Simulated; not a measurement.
# Cr2F6, PBE +U: a self-consistent calculation at fixed positions

Program: an electronic-structure code (development build), plane waves with its own PAW datasets. The cell matches entry 2102653 of the Crystallography Open Database, at 1.049 times its volume per atom.

## Input

Lengths are in Å, energies in eV and positions fractional. Keys for the starting density, mixing and convergence are left out.

```yaml
crystal:
  lattice:
    - [2.49473154, 1.44033584, 4.48034602]
    - [-2.49473154, 1.44033584, 4.48034602]
    - [0.0, -2.88067169, 4.48034602]
  atoms:
    - { symbol: Cr, position: [0.0, 0.0, 0.0] }
    - { symbol: Cr, position: [0.5, 0.5, 0.5] }
    - { symbol: F, position: [0.8771, 0.6229, 0.25] }
    - { symbol: F, position: [0.25, 0.8771, 0.6229] }
    - { symbol: F, position: [0.6229, 0.25, 0.8771] }
    - { symbol: F, position: [0.1229, 0.3771, 0.75] }
    - { symbol: F, position: [0.75, 0.1229, 0.3771] }
    - { symbol: F, position: [0.3771, 0.75, 0.1229] }
kpoints:
  mp_grid: { grid: [5, 5, 5], shift: [0.5, 0.5, 0.5] }
magnetization:
  spin_polarized: true
scf:
  occupations: { method: cold, width: 0.0523 }
hamiltonian:
  pseudopotentials: { kind: paw }
  xc: pbe
  hubbard:
    projectors: all-electron-ortho-atomic
    sites: [{ species: Cr, l: d, u_eff: 1.26 }]
basis:
  ecutwfc: 420
```

## Result

- Free energy: -11608.8861 eV per cell, -1451.1108 eV per atom (its zero depends on the PAW datasets)
- Energy extrapolated to zero smearing: -11608.8861 eV per cell
- Valence electrons: 70
- k-points at the start of the run: 63 (the crystal's symmetry wasn't imposed)
- Spin: collinear
- Total spin moment of the cell: about 0.0 μB

Electrons near each atom are the smooth valence density's integral over a sphere (radii in Å: Cr 1.40, F 0.96). The spheres may overlap, only waves up to 11 Å⁻¹ are summed, and the values aren't ionic charges. The spin moments are the program's own, from other spheres that don't overlap.

| Atom | Electrons | Spin moment, μB |
|---|---|---|
| Cr 1 | 14.00 | -2.37 |
| Cr 2 | 14.00 | 2.37 |
| F 3 | 6.74 | 0.00 |
| F 4 | 6.74 | 0.00 |
| F 5 | 6.74 | 0.00 |
| F 6 | 6.74 | 0.00 |
| F 7 | 6.74 | 0.00 |
| F 8 | 6.74 | 0.00 |

Long-wave Fourier components of the smooth valence density, as its integral over the cell times exp(-iG·r), in electrons:

| h k l | d, Å | Re | Im |
|---|---|---|---|
| 1 1 0 | 3.635 | 25.0 | 0.00 |
| 0 1 1 | 3.635 | 25.0 | 0.00 |
| 1 0 1 | 3.635 | 25.0 | 0.00 |
| 1 1 2 | 2.653 | 12.9 | 0.00 |
| 1 2 1 | 2.653 | 12.9 | 0.00 |
| 2 1 1 | 2.653 | 12.9 | 0.00 |
| 1 0 -1 | 2.495 | 2.39 | 0.00 |
| 0 1 -1 | 2.495 | 2.39 | 0.00 |
| 1 -1 0 | 2.495 | 2.39 | 0.00 |
| 2 2 2 | 2.240 | -11.9 | 0.00 |
| 0 1 2 | 2.180 | 21.1 | 0.00 |
| 1 0 2 | 2.180 | -21.1 | 0.00 |
| 1 2 0 | 2.180 | 21.1 | 0.00 |
| 2 1 0 | 2.180 | -21.1 | 0.00 |

This state isn't known to be the ground state.
